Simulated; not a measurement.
# Tl4Li2Cd2, a composed functional: a self-consistent calculation at fixed positions

Program: an electronic-structure code (development build), plane waves with its own PAW datasets. The cell is a known structure type with other elements put in, then strained and with its atoms displaced. It was generated, and needn't be a real material.

## Input

Lengths are in Å, energies in eV and positions fractional. Keys for the starting density, mixing and convergence are left out.

```yaml
crystal:
  lattice:
    - [1.860781, 3.201653, -0.015256]
    - [-1.864676, 3.203901, -0.018159]
    - [0.011241, -0.074713, 14.254908]
  atoms:
    - { symbol: Tl, position: [0.334715, 0.334939, 0.124154] }
    - { symbol: Tl, position: [0.64281, 0.672695, 0.621373] }
    - { symbol: Tl, position: [0.304395, 0.3271, 0.370638] }
    - { symbol: Tl, position: [0.640523, 0.67511, 0.864752] }
    - { symbol: Li, position: [0.010477, 0.986299, 0.991971] }
    - { symbol: Li, position: [0.080627, 0.959826, 0.485765] }
    - { symbol: Cd, position: [0.999919, 0.015979, 0.252994] }
    - { symbol: Cd, position: [0.073127, 0.89079, 0.747602] }
kpoints:
  mp_grid: { grid: [6, 6, 2], shift: [0.0, 0.0, 0.0] }
magnetization:
  spin_polarized: false
scf:
  occupations: { method: gaussian, width: 0.0581 }
  lower_state_search: "off"
hamiltonian:
  pseudopotentials: { kind: paw }
  xc:
    exchange: { pbe: { weight: 1.0, kappa: 0.539, mu: 0.1234 } }
    correlation: lyp
basis:
  ecutwfc: 420
```

## Result

- Free energy: -61778.5423 eV per cell, -7722.3178 eV per atom (its zero depends on the PAW datasets)
- Energy extrapolated to zero smearing: -61778.5373 eV per cell
- Valence electrons: 98
- k-points at the start of the run: 40
- Spin: not polarised

Electrons near each atom are the smooth valence density's integral over a sphere (radii in Å: Tl 1.40, Li 1.40, Cd 1.40). The spheres may overlap, only waves up to 11 Å⁻¹ are summed, and the values aren't ionic charges.

| Atom | Electrons |
|---|---|
| Tl 1 | 11.41 |
| Tl 2 | 11.44 |
| Tl 3 | 11.51 |
| Tl 4 | 11.51 |
| Li 5 | 2.71 |
| Li 6 | 2.85 |
| Cd 7 | 19.02 |
| Cd 8 | 19.11 |

Long-wave Fourier components of the smooth valence density, as its integral over the cell times exp(-iG·r), in electrons:

| h k l | d, Å | Re | Im |
|---|---|---|---|
| 0 0 1 | 14.254 | -1.15 | 0.04 |
| 0 0 2 | 7.127 | -33.0 | 0.78 |
| 0 0 3 | 4.751 | 0.71 | -0.81 |
| 0 0 4 | 3.564 | 1.45 | -2.97 |
| 0 1 0 | 3.222 | 14.5 | 8.42 |
| 1 0 0 | 3.219 | 14.6 | -9.20 |
| 1 1 0 | 3.203 | 16.8 | -0.36 |
| 0 1 -1 | 3.147 | 28.1 | 2.09 |
| 1 0 -1 | 3.142 | 10.4 | 4.49 |
| 0 1 1 | 3.138 | -28.8 | -3.71 |
| 1 0 1 | 3.137 | -12.3 | -2.96 |
| 1 1 -1 | 3.132 | -12.6 | 0.28 |
| 1 1 1 | 3.118 | 13.9 | 3.23 |
| 0 1 -2 | 2.943 | -19.9 | -7.81 |

This state isn't known to be the ground state.
